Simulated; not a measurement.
# O2Al2Cl2, a composed functional: a self-consistent calculation at fixed positions

Program: an electronic-structure code (development build), plane waves with its own PAW datasets. The cell is a crystal's, with a point defect. It was generated, and needn't be a real material.

## Input

Lengths are in Å, energies in eV and positions fractional. Keys for the starting density, mixing and convergence are left out.

```yaml
crystal:
  lattice:
    - [3.587706, -0.003346, -0.016022]
    - [-0.003337, 3.535904, 0.075319]
    - [-0.033948, 0.160026, 7.806878]
  atoms:
    - { symbol: O, position: [0.989402, 0.496414, 0.066751] }
    - { symbol: Al, position: [0.494699, 0.011116, 0.918238] }
    - { symbol: O, position: [0.996248, 0.027495, 0.932085] }
    - { symbol: Al, position: [0.498476, 0.488201, 0.04888] }
    - { symbol: Cl, position: [0.965605, 0.992868, 0.303639] }
    - { symbol: Cl, position: [0.454073, 0.500211, 0.701144] }
kpoints:
  mp_grid: { grid: [5, 5, 3], shift: [0.5, 0.5, 0.5] }
magnetization:
  spin_polarized: false
scf:
  occupations: { method: fermi_dirac }
  lower_state_search: "off"
hamiltonian:
  pseudopotentials: { kind: paw }
  xc: { exchange: r2scan, correlation: pbesol }
basis:
  ecutwfc: 500
```

## Result

- Free energy: -4391.9576 eV per cell, -731.9929 eV per atom (its zero depends on the PAW datasets)
- Energy extrapolated to zero smearing: -4391.8852 eV per cell
- Valence electrons: 32
- k-points at the start of the run: 38
- Spin: not polarised

Electrons near each atom are the smooth valence density's integral over a sphere (radii in Å: O 0.95, Al 1.40, Cl 1.28). The spheres may overlap, only waves up to 11 Å⁻¹ are summed, and the values aren't ionic charges.

| Atom | Electrons |
|---|---|
| O 1 | 5.72 |
| Al 2 | 3.61 |
| O 3 | 5.76 |
| Al 4 | 3.32 |
| Cl 5 | 6.09 |
| Cl 6 | 6.22 |

Long-wave Fourier components of the smooth valence density, as the integral over the cell of the density times exp(-iG·r), in electrons:

| h k l | d, Å | Re | Im |
|---|---|---|---|
| 0 0 1 | 7.801 | 10.6 | 0.48 |
| 0 0 2 | 3.901 | 0.74 | 0.72 |
| 1 0 0 | 3.588 | 8.40 | 0.16 |
| 0 1 0 | 3.534 | 0.14 | -0.86 |
| 0 1 1 | 3.271 | 0.37 | -4.25 |
| 1 0 -1 | 3.270 | 5.23 | 7.62 |
| 1 0 1 | 3.249 | 9.09 | -6.78 |
| 0 1 -1 | 3.170 | -0.59 | 2.19 |
| 0 1 2 | 2.675 | 0.47 | 9.12 |
| 1 0 -2 | 2.652 | 5.61 | -2.72 |
| 1 0 2 | 2.629 | 4.30 | 3.55 |
| 0 0 3 | 2.600 | 7.27 | -0.25 |
| 0 1 -2 | 2.566 | -0.35 | -9.78 |
| 1 -1 0 | 2.519 | 4.83 | 1.70 |

This state isn't known to be the ground state.
